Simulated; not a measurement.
# LaCs2O4I, r2SCAN with spin-orbit coupling: a self-consistent calculation at fixed positions

Program: an electronic-structure code (development build), plane waves with its own PAW datasets. The cell is a known structure type with other elements put in, at an estimated volume. It was generated, and needn't be a real material.

## Input

Lengths are in Å, energies in eV and positions fractional. Keys for the starting density, mixing and convergence are left out.

```yaml
crystal:
  lattice:
    - [4.217314, 0.0, 0.0]
    - [0.0, 4.217314, 0.0]
    - [0.0, 0.0, 10.178051]
  atoms:
    - { symbol: La, position: [0.0, 0.0, 0.0] }
    - { symbol: Cs, position: [0.5, 0.5, 0.7344] }
    - { symbol: Cs, position: [0.5, 0.5, 0.2656] }
    - { symbol: O, position: [0.5, 0.0, 0.847] }
    - { symbol: O, position: [0.0, 0.5, 0.847] }
    - { symbol: O, position: [0.5, 0.0, 0.153] }
    - { symbol: O, position: [0.0, 0.5, 0.153] }
    - { symbol: I, position: [0.0, 0.0, 0.5] }
kpoints:
  mp_grid: { grid: [4, 4, 2], shift: [0.0, 0.0, 0.5] }
magnetization:
  noncollinear: true
  spin_orbit: true
scf:
  occupations: { method: gaussian, width: 0.0393 }
hamiltonian:
  pseudopotentials: { kind: paw_fr }
  xc: r2scan
basis:
  ecutwfc: 500
```

## Result

- Free energy: -27384.0519 eV per cell, -3423.0065 eV per atom (its zero depends on the PAW datasets)
- Energy extrapolated to zero smearing: -27384.0481 eV per cell
- Valence electrons: 70
- k-points at the start of the run: 6
- Spin: spinor wavefunctions, with every site's spin moment under 0.01 μB

Electrons near each atom are the smooth valence density's integral over a sphere (radii in Å: La 1.40, Cs 1.40, O 0.95, I 1.40). The spheres may overlap, only waves up to 11 Å⁻¹ are summed, and the values aren't ionic charges.

| Atom | Electrons |
|---|---|
| La 1 | 8.05 |
| Cs 2 | 6.75 |
| Cs 3 | 6.75 |
| O 4 | 5.53 |
| O 5 | 5.53 |
| O 6 | 5.53 |
| O 7 | 5.53 |
| I 8 | 15.01 |

Long-wave Fourier components of the smooth valence density, as its integral over the cell times exp(-iG·r), in electrons:

| h k l | d, Å | Re | Im |
|---|---|---|---|
| 0 0 1 | 10.178 | 5.63 | 0.00 |
| 0 0 2 | 5.089 | 1.86 | 0.00 |
| 0 1 0 | 4.217 | 9.16 | 0.00 |
| 1 0 0 | 4.217 | 9.16 | 0.00 |
| 0 1 1 | 3.896 | -5.52 | 0.00 |
| 0 1 -1 | 3.896 | -5.52 | 0.00 |
| 1 0 1 | 3.896 | -5.52 | 0.00 |
| 1 0 -1 | 3.896 | -5.52 | 0.00 |
| 0 0 3 | 3.393 | -22.8 | 0.00 |
| 0 1 2 | 3.247 | 22.0 | 0.00 |
| 0 1 -2 | 3.247 | 22.0 | 0.00 |
| 1 0 2 | 3.247 | 22.0 | 0.00 |
| 1 0 -2 | 3.247 | 22.0 | 0.00 |
| 1 1 0 | 2.982 | 1.84 | 0.00 |

A later search on this cell and these settings reached a state 147 meV per atom lower, so the state above isn't the ground state.
